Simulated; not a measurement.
# FeO3La, PBE +U: a self-consistent calculation at fixed positions

Program: an electronic-structure code (development build), plane waves with its own PAW datasets. The cell is a known structure type with other elements put in, at an estimated volume. It was generated, and needn't be a real material.

## Input

Lengths are in Å, energies in eV and positions fractional. Keys for the starting density, mixing and convergence are left out.

```yaml
crystal:
  lattice:
    - [3.95703683, 0.0, 0.0]
    - [0.0, 3.95703683, 0.0]
    - [0.0, 0.0, 3.95703683]
  symmetry: { detect: false, time_reversal: true }
  atoms:
    - { symbol: Fe, position: [0.0, 0.0, 0.0], spin: 5.0 }
    - { symbol: O, position: [0.5, 0.0, 0.0] }
    - { symbol: O, position: [0.0, 0.5, 0.0] }
    - { symbol: O, position: [0.0, 0.0, 0.5] }
    - { symbol: La, position: [0.5, 0.5, 0.5] }
kpoints:
  mp_grid: { grid: [5, 5, 5], shift: [0.0, 0.0, 0.0] }
magnetization:
  spin_polarized: true
scf:
  occupations: { method: fermi_dirac }
hamiltonian:
  pseudopotentials: { kind: paw }
  xc: pbe
  hubbard:
    projectors: all-electron-ortho-atomic
    sites: [{ species: Fe, l: d, u_eff: 3.07 }]
basis:
  ecutwfc: 420
```

## Result

- Free energy: -12435.3875 eV per cell, -2487.0775 eV per atom (its zero depends on the PAW datasets)
- Energy extrapolated to zero smearing: -12435.3714 eV per cell
- Valence electrons: 45
- k-points at the start of the run: 63
- Spin: collinear
- Total spin moment of the cell: about 4.2 μB

Electrons near each atom are the smooth valence density's integral over a sphere (radii in Å: Fe 1.40, O 0.95, La 1.40). The spheres may overlap, only waves up to 11 Å⁻¹ are summed, and the values aren't ionic charges. The spin moments are the program's own, from other spheres that don't overlap.

| Atom | Electrons | Spin moment, μB |
|---|---|---|
| Fe 1 | 16.21 | 3.48 |
| O 2 | 5.68 | 0.10 |
| O 3 | 5.68 | 0.11 |
| O 4 | 5.68 | 0.10 |
| La 5 | 8.05 | 0.00 |

Eigenvalues of the Hubbard occupation matrices (spin up; spin down):

- Fe 1 3d: 0.93 0.93 1.00 1.00 1.00; 0.10 0.11 0.22 0.23 0.49

Long-wave Fourier components of the smooth valence density, as the integral over the cell of the density times exp(-iG·r), in electrons:

| h k l | d, Å | Re | Im |
|---|---|---|---|
| 0 0 1 | 3.957 | 12.1 | 0.00 |
| 0 1 0 | 3.957 | 12.1 | 0.00 |
| 1 0 0 | 3.957 | 12.1 | 0.00 |
| 0 1 1 | 2.798 | 9.98 | 0.00 |
| 0 1 -1 | 2.798 | 9.98 | 0.00 |
| 1 0 1 | 2.798 | 10.0 | 0.00 |
| 1 0 -1 | 2.798 | 9.95 | 0.00 |
| 1 1 0 | 2.798 | 9.98 | 0.00 |
| 1 -1 0 | 2.798 | 9.98 | 0.00 |
| 1 1 1 | 2.285 | -3.56 | 0.00 |
| 1 1 -1 | 2.285 | -3.61 | 0.00 |
| 1 -1 1 | 2.285 | -3.56 | 0.00 |
| 1 -1 -1 | 2.285 | -3.61 | 0.00 |
| 0 0 2 | 1.978 | 18.5 | 0.00 |

This state isn't known to be the ground state.
